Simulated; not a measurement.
# LaB2Au2, RPBE with spin-orbit coupling: a self-consistent calculation at fixed positions

Program: an electronic-structure code (development build), plane waves with its own PAW datasets. The cell is a known structure type with other elements put in, at an estimated volume. It was generated, and needn't be a real material.

## Input

Lengths are in Å, energies in eV and positions fractional. Keys for the starting density, mixing and convergence are left out.

```yaml
crystal:
  lattice:
    - [0.0, 4.015427, 0.0]
    - [4.015427, 0.0, 0.0]
    - [2.007714, 2.007714, -4.754497]
  atoms:
    - { symbol: La, position: [0.0, 0.0, 0.0] }
    - { symbol: B, position: [0.39, 0.39, 0.22] }
    - { symbol: B, position: [0.61, 0.61, 0.78] }
    - { symbol: Au, position: [0.75, 0.25, 0.5] }
    - { symbol: Au, position: [0.25, 0.75, 0.5] }
kpoints:
  mp_grid: { grid: [5, 5, 4], shift: [0.5, 0.5, 0.0] }
magnetization:
  noncollinear: true
  spin_orbit: true
scf:
  occupations: { method: fermi_dirac }
hamiltonian:
  pseudopotentials: { kind: paw_fr }
  xc: rpbe
basis:
  ecutwfc: 420
```

## Result

- Free energy: -32980.5959 eV per cell, -6596.1192 eV per atom (its zero depends on the PAW datasets)
- Energy extrapolated to zero smearing: -32980.5434 eV per cell
- Valence electrons: 55
- k-points at the start of the run: 33
- Spin: spinor wavefunctions, with every site's spin moment under 0.01 μB

Electrons near each atom are the smooth valence density's integral over a sphere (radii in Å: La 1.40, B 1.15, Au 1.40). The spheres may overlap, only waves up to 11 Å⁻¹ are summed, and the values aren't ionic charges.

| Atom | Electrons |
|---|---|
| La 1 | 8.32 |
| B 2 | 2.58 |
| B 3 | 2.58 |
| Au 4 | 18.10 |
| Au 5 | 18.10 |

Long-wave Fourier components of the smooth valence density, as its integral over the cell times exp(-iG·r), in electrons:

| h k l | d, Å | Re | Im |
|---|---|---|---|
| 0 0 1 | 4.755 | -22.9 | 0.00 |
| 0 1 0 | 3.699 | 2.73 | 0.00 |
| 0 1 1 | 3.699 | 2.73 | 0.00 |
| 1 0 0 | 3.699 | 2.73 | 0.00 |
| 1 0 1 | 3.699 | 2.73 | 0.00 |
| 1 1 1 | 2.839 | -16.2 | 0.00 |
| 1 -1 0 | 2.839 | -16.2 | 0.00 |
| 0 1 2 | 2.488 | 3.54 | 0.00 |
| 0 1 -1 | 2.488 | 3.53 | 0.00 |
| 1 0 2 | 2.488 | 3.54 | 0.00 |
| 1 0 -1 | 2.488 | 3.53 | 0.00 |
| 1 1 0 | 2.438 | 21.7 | 0.00 |
| 1 1 2 | 2.438 | 21.7 | 0.00 |
| 1 -1 1 | 2.438 | 21.7 | 0.00 |

This state isn't known to be the ground state.
